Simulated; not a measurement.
# Eu2As2Mn2F2, PBE +U: a self-consistent calculation at fixed positions

Program: an electronic-structure code (development build), plane waves with its own PAW datasets. The cell is strained, with displaced atoms. It was generated, and needn't be a real material.

## Input

Lengths are in Å, energies in eV and positions fractional. Keys for the starting density, mixing and convergence are left out.

```yaml
crystal:
  lattice:
    - [3.950079, 0.057436, -0.168003]
    - [0.057436, 4.079448, 0.009195]
    - [-0.370209, 0.020261, 8.826316]
  symmetry: { detect: false, time_reversal: true }
  atoms:
    - { symbol: Eu, position: [0.500082, 0.929226, 0.350367], spin: 7.0 }
    - { symbol: Eu, position: [0.995979, 0.549313, 0.623212], spin: 7.0 }
    - { symbol: As, position: [0.007444, 0.554447, 0.163129] }
    - { symbol: As, position: [0.47114, 0.991382, 0.822626] }
    - { symbol: Mn, position: [0.006189, 0.977572, 0.992995], spin: 4.5 }
    - { symbol: Mn, position: [0.492477, 0.481298, 0.997928], spin: 4.5 }
    - { symbol: F, position: [0.510349, 0.493834, 0.485638] }
    - { symbol: F, position: [0.982344, 0.017432, 0.482979] }
kpoints:
  mp_grid: { grid: [5, 5, 2], shift: [0.5, 0.5, 0.0] }
magnetization:
  spin_polarized: true
  magnetic_field: 358.21
scf:
  occupations: { method: gaussian, width: 0.0344 }
  lower_state_search: standard
hamiltonian:
  pseudopotentials: { kind: paw }
  xc: pbe
  hubbard:
    projectors: all-electron-ortho-atomic
    sites:
      - { species: Eu, l: f, u_eff: 3.6 }
      - { species: Mn, l: d, u_eff: 6.1 }
basis:
  ecutwfc: 420
```

## Result

- Free energy: -36662.5031 eV per cell, -4582.8129 eV per atom (its zero depends on the PAW datasets)
- Energy extrapolated to zero smearing: -36662.5031 eV per cell
- Valence electrons: 108
- k-points at the start of the run: 26
- Spin: collinear
- Total spin moment of the cell: about 14.0 μB

Electrons near each atom are the smooth valence density's integral over a sphere (radii in Å: Eu 1.40, As 1.40, Mn 1.40, F 0.96). The spheres may overlap, only waves up to 11 Å⁻¹ are summed, and the values aren't ionic charges. The spin moments are the program's own, from other spheres that don't overlap.

| Atom | Electrons | Spin moment, μB |
|---|---|---|
| Eu 1 | 15.08 | 6.50 |
| Eu 2 | 14.99 | 6.57 |
| As 3 | 14.52 | -0.01 |
| As 4 | 14.39 | -0.01 |
| Mn 5 | 14.39 | 4.06 |
| Mn 6 | 14.30 | -4.19 |
| F 7 | 6.81 | -0.01 |
| F 8 | 6.79 | -0.01 |

Long-wave Fourier components of the smooth valence density, as its integral over the cell times exp(-iG·r), in electrons:

| h k l | d, Å | Re | Im |
|---|---|---|---|
| 0 0 1 | 8.803 | 8.16 | -1.62 |
| 0 0 2 | 4.401 | 19.9 | 2.07 |
| 0 1 0 | 4.078 | 0.02 | 13.0 |
| 1 0 0 | 3.938 | 0.17 | -2.36 |
| 1 0 -1 | 3.714 | -1.78 | -1.07 |
| 0 1 1 | 3.709 | 5.29 | 1.80 |
| 0 1 -1 | 3.691 | -3.03 | -5.76 |
| 1 0 1 | 3.487 | 0.90 | -5.78 |
| 1 0 -2 | 3.066 | 3.51 | 37.3 |
| 0 1 2 | 3.001 | -3.18 | 31.5 |
| 0 1 -2 | 2.982 | -6.46 | -38.7 |
| 0 0 3 | 2.934 | 5.94 | -0.07 |
| 1 1 0 | 2.875 | -5.67 | 2.58 |
| 1 0 2 | 2.819 | 5.39 | -32.1 |

This state isn't known to be the ground state.
